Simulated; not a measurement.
# C6B2, LDA: a self-consistent calculation at fixed positions

Program: an electronic-structure code (development build), plane waves with its own PAW datasets. The cell is a known structure type with other elements put in, then strained and with its atoms displaced. It was generated, and needn't be a real material.

## Input

Lengths are in Å, energies in eV and positions fractional. Keys for the starting density, mixing and convergence are left out.

```yaml
crystal:
  lattice:
    - [3.521058, -0.035264, -0.038268]
    - [-0.035711, 3.537877, -0.074048]
    - [-0.03826, -0.073105, 3.416397]
  atoms:
    - { symbol: C, position: [0.488341, 0.254018, 0.263401] }
    - { symbol: C, position: [0.503156, 0.730729, 0.748706] }
    - { symbol: B, position: [0.988755, 0.766009, 0.228943] }
    - { symbol: B, position: [0.015276, 0.24179, 0.760167] }
    - { symbol: C, position: [0.2944, 0.983724, 0.974292] }
    - { symbol: C, position: [0.762131, 0.998825, 0.488073] }
    - { symbol: C, position: [0.716751, 0.497382, 0.004743] }
    - { symbol: C, position: [0.257544, 0.499172, 0.504309] }
kpoints:
  mp_grid: { grid: [5, 5, 5], shift: [0.0, 0.0, 0.5] }
magnetization:
  spin_polarized: false
scf:
  occupations: { method: fermi_dirac }
  lower_state_search: "off"
hamiltonian:
  pseudopotentials: { kind: paw }
  xc: lda
basis:
  ecutwfc: 420
```

## Result

- Free energy: -1753.5068 eV per cell, -219.1883 eV per atom (its zero depends on the PAW datasets)
- Energy extrapolated to zero smearing: -1753.4767 eV per cell
- Valence electrons: 30
- k-points at the start of the run: 63
- Spin: not polarised

Electrons near each atom are the smooth valence density's integral over a sphere (radii in Å: C 1.06, B 1.15). The spheres may overlap, only waves up to 11 Å⁻¹ are summed, and the values aren't ionic charges.

| Atom | Electrons |
|---|---|
| C 1 | 4.93 |
| C 2 | 5.16 |
| B 3 | 4.43 |
| B 4 | 4.39 |
| C 5 | 4.90 |
| C 6 | 4.71 |
| C 7 | 4.82 |
| C 8 | 4.89 |

Long-wave Fourier components of the smooth valence density, as its integral over the cell times exp(-iG·r), in electrons:

| h k l | d, Å | Re | Im |
|---|---|---|---|
| 0 1 0 | 3.535 | -0.14 | 0.23 |
| 1 0 0 | 3.520 | -2.96 | -0.14 |
| 0 0 1 | 3.413 | 0.03 | 0.25 |
| 1 -1 0 | 2.521 | 0.73 | 0.15 |
| 0 1 -1 | 2.510 | 1.59 | 0.46 |
| 1 0 -1 | 2.479 | -1.20 | 0.18 |
| 1 1 0 | 2.469 | 0.39 | 0.05 |
| 1 0 1 | 2.423 | -0.05 | -0.03 |
| 0 1 1 | 2.405 | -1.52 | 0.32 |
| 1 1 -1 | 2.045 | -4.39 | -5.69 |
| 1 -1 1 | 2.042 | -4.20 | -5.43 |
| 1 -1 -1 | 2.014 | 3.18 | -5.12 |
| 1 1 1 | 1.958 | 3.76 | -4.93 |
| 0 2 0 | 1.768 | 1.22 | 0.08 |

This state isn't known to be the ground state.
